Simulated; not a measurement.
# Dy3I, r2SCAN: a self-consistent calculation at fixed positions

Program: an electronic-structure code (development build), plane waves with its own PAW datasets. The system is an isolated atom, molecule or cluster in a periodic box.

## Input

Lengths are in Å, energies in eV and positions fractional. Keys for the starting density, mixing and convergence are left out.

```yaml
crystal:
  lattice:
    - [11.999568, 0.0, 0.0]
    - [0.0, 12.990848, 0.0]
    - [0.0, 0.0, 13.306637]
  atoms:
    - { symbol: Dy, position: [0.55561955, 0.632528265, 0.355524679] }
    - { symbol: Dy, position: [0.419672437, 0.364166982, 0.491521931] }
    - { symbol: I, position: [0.605749294, 0.518189355, 0.555234099] }
    - { symbol: Dy, position: [0.394250706, 0.635833018, 0.644475321] }
kpoints:
  mp_grid: { grid: [1, 1, 1], shift: [0.0, 0.0, 0.0] }
magnetization:
  spin_polarized: false
scf:
  occupations: { method: fermi_dirac }
  lower_state_search: standard
hamiltonian:
  pseudopotentials: { kind: paw }
  xc: r2scan
basis:
  ecutwfc: 500
```

## Result

- Free energy: -39363.9205 eV per cell, -9840.9801 eV per atom (its zero depends on the PAW datasets)
- Energy extrapolated to zero smearing: -39363.3088 eV per cell
- Valence electrons: 77
- k-points at the start of the run: 1
- Spin: not polarised

Electrons near each atom are the smooth valence density's integral over a sphere (radii in Å: Dy 1.40, I 1.40). The spheres may overlap, only waves up to 11 Å⁻¹ are summed, and the values aren't ionic charges.

| Atom | Electrons |
|---|---|
| Dy 1 | 17.73 |
| Dy 2 | 17.73 |
| I 3 | 15.19 |
| Dy 4 | 17.72 |

Long-wave Fourier components of the smooth valence density, as its integral over the cell times exp(-iG·r), in electrons:

| h k l | d, Å | Re | Im |
|---|---|---|---|
| 0 0 1 | 13.307 | -58.5 | 4.54 |
| 0 1 0 | 12.991 | -54.7 | 16.1 |
| 1 0 0 | 12.000 | -62.8 | -4.54 |
| 0 1 1 | 9.296 | 41.0 | -9.40 |
| 0 1 -1 | 9.296 | 44.0 | -0.41 |
| 1 0 1 | 8.911 | 57.9 | 1.88 |
| 1 0 -1 | 8.911 | 37.5 | 4.06 |
| 1 1 0 | 8.815 | 40.5 | -13.6 |
| 1 -1 0 | 8.815 | 48.3 | 12.6 |
| 1 1 1 | 7.349 | -35.0 | 16.9 |
| 1 1 -1 | 7.349 | -23.5 | -6.99 |
| 1 -1 1 | 7.349 | -44.8 | -10.9 |
| 1 -1 -1 | 7.349 | -34.4 | 5.58 |
| 0 0 2 | 6.653 | 20.7 | -7.78 |

This state isn't known to be the ground state.
